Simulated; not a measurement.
# Ti2C2Eu3Li3Pb3, a composed functional: a self-consistent calculation at fixed positions

Program: an electronic-structure code (development build), plane waves with its own PAW datasets. The cell is a stack of two films. It was generated, and needn't be a real material.

## Input

Lengths are in Å, energies in eV and positions fractional. Keys for the starting density, mixing and convergence are left out.

```yaml
crystal:
  lattice:
    - [4.190122, 0.0004, -0.018629]
    - [-2.095406, -3.632915, 0.003241]
    - [-0.092763, 0.034924, 20.907079]
  atoms:
    - { symbol: Ti, position: [0.129787, 0.666543, 0.013312] }
    - { symbol: Ti, position: [0.777934, 0.048826, 0.101023] }
    - { symbol: C, position: [0.444593, 0.358153, 0.053298] }
    - { symbol: C, position: [0.082825, 0.658784, 0.134845] }
    - { symbol: Eu, position: [0.682883, 0.673667, 0.917279] }
    - { symbol: Eu, position: [0.632251, 0.604385, 0.359358] }
    - { symbol: Eu, position: [0.660893, 0.638475, 0.626243] }
    - { symbol: Li, position: [0.350367, 0.034258, 0.803108] }
    - { symbol: Li, position: [0.342188, 0.953529, 0.465728] }
    - { symbol: Li, position: [0.93279, 0.268655, 0.235508] }
    - { symbol: Pb, position: [0.988464, 0.297304, 0.759396] }
    - { symbol: Pb, position: [0.008603, 0.289665, 0.512061] }
    - { symbol: Pb, position: [0.336178, 0.965362, 0.224656] }
kpoints:
  mp_grid: { grid: [5, 5, 1], shift: [0.5, 0.0, 0.5] }
magnetization:
  spin_polarized: false
scf:
  occupations: { method: fermi_dirac }
  lower_state_search: "off"
hamiltonian:
  pseudopotentials: { kind: paw }
  xc:
    exchange: { pbe: { weight: 1.0, kappa: 0.711, mu: 0.1711 } }
    correlation: lyp
basis:
  ecutwfc: 420
```

## Result

- Free energy: -67570.5676 eV per cell, -5197.7360 eV per atom (its zero depends on the PAW datasets)
- Energy extrapolated to zero smearing: -67569.2298 eV per cell
- Valence electrons: 134
- k-points at the start of the run: 13
- Spin: not polarised

Electrons near each atom are the smooth valence density's integral over a sphere (radii in Å: Ti 1.40, C 1.06, Eu 1.40, Li 1.40, Pb 1.40). The spheres may overlap, only waves up to 11 Å⁻¹ are summed, and the values aren't ionic charges.

| Atom | Electrons |
|---|---|
| Ti 1 | 10.73 |
| Ti 2 | 10.60 |
| C 3 | 3.33 |
| C 4 | 3.46 |
| Eu 5 | 14.77 |
| Eu 6 | 14.67 |
| Eu 7 | 14.67 |
| Li 8 | 2.93 |
| Li 9 | 2.91 |
| Li 10 | 3.37 |
| Pb 11 | 12.10 |
| Pb 12 | 12.15 |
| Pb 13 | 12.28 |

Long-wave Fourier components of the smooth valence density, as its integral over the cell times exp(-iG·r), in electrons:

| h k l | d, Å | Re | Im |
|---|---|---|---|
| 0 0 1 | 20.906 | 7.48 | -4.57 |
| 0 0 2 | 10.453 | 6.91 | -7.66 |
| 0 0 3 | 6.969 | 5.03 | 1.31 |
| 0 0 4 | 5.227 | 1.08 | -3.20 |
| 0 0 5 | 4.181 | 1.72 | 7.52 |
| 0 1 0 | 3.633 | -13.3 | 12.8 |
| 1 -1 0 | 3.630 | 9.20 | 8.69 |
| 1 0 0 | 3.629 | 1.79 | 17.6 |
| 1 0 -1 | 3.582 | 11.1 | -12.1 |
| 0 1 -1 | 3.581 | 3.77 | 23.3 |
| 1 -1 -1 | 3.580 | -2.75 | -14.8 |
| 0 1 1 | 3.577 | 11.6 | -2.58 |
| 1 -1 1 | 3.573 | -20.4 | 6.41 |
| 1 0 1 | 3.570 | -5.77 | 4.53 |

This state isn't known to be the ground state.
